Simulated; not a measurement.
# Ru2Si2Ce2, PBE: a self-consistent calculation at fixed positions

Program: an electronic-structure code (development build), plane waves with its own PAW datasets. The cell is a known structure type with other elements put in, at an estimated volume. It was generated, and needn't be a real material.

## Input

Lengths are in Å, energies in eV and positions fractional. Keys for the starting density, mixing and convergence are left out.

```yaml
crystal:
  lattice:
    - [4.189301, 0.0, 0.0]
    - [-2.094651, 3.628044, 0.0]
    - [0.0, 0.0, 7.898055]
  atoms:
    - { symbol: Ru, position: [0.3333, 0.6667, 0.75] }
    - { symbol: Ru, position: [0.6666, 0.3333, 0.25] }
    - { symbol: Si, position: [0.3333, 0.6667, 0.25] }
    - { symbol: Si, position: [0.6666, 0.3333, 0.75] }
    - { symbol: Ce, position: [0.0, 0.0, 0.0] }
    - { symbol: Ce, position: [0.0, 0.0, 0.5] }
kpoints:
  mp_grid: { grid: [5, 5, 3], shift: [0.0, 0.0, 0.0] }
magnetization:
  spin_polarized: false
scf:
  occupations: { method: fermi_dirac }
  lower_state_search: "off"
hamiltonian:
  pseudopotentials: { kind: paw }
  xc: pbe
basis:
  ecutwfc: 420
```

## Result

- Free energy: -26184.2283 eV per cell, -4364.0381 eV per atom (its zero depends on the PAW datasets)
- Energy extrapolated to zero smearing: -26184.0567 eV per cell
- Valence electrons: 64
- k-points at the start of the run: 18
- Spin: not polarised

Electrons near each atom are the smooth valence density's integral over a sphere (radii in Å: Ru 1.40, Si 1.40, Ce 1.40). The spheres may overlap, only waves up to 11 Å⁻¹ are summed, and the values aren't ionic charges.

| Atom | Electrons |
|---|---|
| Ru 1 | 15.32 |
| Ru 2 | 15.32 |
| Si 3 | 3.68 |
| Si 4 | 3.68 |
| Ce 5 | 9.36 |
| Ce 6 | 9.36 |

Long-wave Fourier components of the smooth valence density, as its integral over the cell times exp(-iG·r), in electrons:

| h k l | d, Å | Re | Im |
|---|---|---|---|
| 0 0 2 | 3.949 | -14.4 | 0.00 |
| 0 1 0 | 3.628 | -0.85 | 0.00 |
| 1 0 0 | 3.628 | -0.86 | 0.00 |
| 1 -1 0 | 3.628 | -0.86 | 0.00 |
| 0 1 1 | 3.297 | -15.8 | 0.00 |
| 0 1 -1 | 3.297 | 15.8 | 0.00 |
| 1 0 1 | 3.297 | 15.8 | 0.00 |
| 1 0 -1 | 3.297 | -15.8 | 0.00 |
| 1 -1 1 | 3.297 | -15.8 | 0.00 |
| 1 -1 -1 | 3.297 | 15.8 | 0.00 |
| 0 1 2 | 2.672 | 16.6 | 0.00 |
| 0 1 -2 | 2.672 | 16.6 | 0.00 |
| 1 0 2 | 2.672 | 16.6 | 0.00 |
| 1 0 -2 | 2.672 | 16.6 | 0.00 |

This state isn't known to be the ground state.
